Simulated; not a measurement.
# DyO3H3Cl, a composed functional: a self-consistent calculation at fixed positions

Program: an electronic-structure code (development build), plane waves with its own PAW datasets. The system is an isolated atom, molecule or cluster in a periodic box.

## Input

Lengths are in Å, energies in eV and positions fractional. Keys for the starting density, mixing and convergence are left out.

```yaml
crystal:
  lattice:
    - [13.769068, 0.0, 0.0]
    - [0.0, 14.255668, 0.0]
    - [0.0, 0.0, 12.84639]
  atoms:
    - { symbol: Dy, position: [0.466769411, 0.465136181, 0.562193391], spin: 5 }
    - { symbol: O, position: [0.631111341, 0.417481501, 0.64396236] }
    - { symbol: H, position: [0.677875821, 0.388642237, 0.597070933] }
    - { symbol: O, position: [0.445183214, 0.649366466, 0.582007404] }
    - { symbol: H, position: [0.492977059, 0.688871135, 0.54897827] }
    - { symbol: O, position: [0.326876168, 0.382068277, 0.654739598] }
    - { symbol: H, position: [0.322124179, 0.311128865, 0.648313341] }
    - { symbol: Cl, position: [0.466144683, 0.421623537, 0.345260402] }
kpoints:
  mp_grid: { grid: [1, 1, 1], shift: [0.0, 0.0, 0.0] }
magnetization:
  spin_polarized: true
scf:
  occupations: { method: fermi_dirac, width: 0.0654 }
hamiltonian:
  pseudopotentials: { kind: paw }
  xc: { exchange: r2scan, correlation: pbe }
basis:
  ecutwfc: 500
```

## Result

- Free energy: -13452.9814 eV per cell, -1681.6227 eV per atom (its zero depends on the PAW datasets)
- Energy extrapolated to zero smearing: -13452.9188 eV per cell
- Valence electrons: 48
- k-points at the start of the run: 1
- Spin: collinear
- Total spin moment of the cell: about 5.3 μB

Electrons near each atom are the smooth valence density's integral over a sphere (radii in Å: Dy 1.40, O 0.95, H 0.66, Cl 1.28). The spheres may overlap, only waves up to 11 Å⁻¹ are summed, and the values aren't ionic charges. The spin moments are the program's own, from other spheres that don't overlap.

| Atom | Electrons | Spin moment, μB |
|---|---|---|
| Dy 1 | 17.36 | 4.82 |
| O 2 | 5.70 | 0.11 |
| H 3 | 1.04 | 0.00 |
| O 4 | 5.68 | 0.14 |
| H 5 | 1.06 | 0.00 |
| O 6 | 5.66 | -0.13 |
| H 7 | 0.94 | 0.00 |
| Cl 8 | 6.16 | 0.00 |

Long-wave Fourier components of the smooth valence density, as its integral over the cell times exp(-iG·r), in electrons:

| h k l | d, Å | Re | Im |
|---|---|---|---|
| 0 1 0 | 14.256 | -39.5 | -10.2 |
| 1 0 0 | 13.769 | -39.6 | -8.46 |
| 0 0 1 | 12.846 | -35.7 | 15.7 |
| 1 1 0 | 9.904 | 31.7 | 12.2 |
| 1 -1 0 | 9.904 | 34.5 | -0.21 |
| 0 1 1 | 9.543 | 32.5 | -6.62 |
| 0 1 -1 | 9.543 | 26.8 | 17.7 |
| 1 0 1 | 9.393 | 32.8 | -4.10 |
| 1 0 -1 | 9.393 | 28.2 | 16.6 |
| 1 1 1 | 7.843 | -26.4 | -0.12 |
| 1 1 -1 | 7.843 | -24.3 | -15.7 |
| 1 -1 1 | 7.843 | -27.1 | 7.23 |
| 1 -1 -1 | 7.843 | -24.9 | -9.98 |
| 0 2 0 | 7.128 | 20.2 | 19.0 |

A later search on this cell and these settings reached a state 3.5 meV per atom lower, so the state above isn't the ground state.
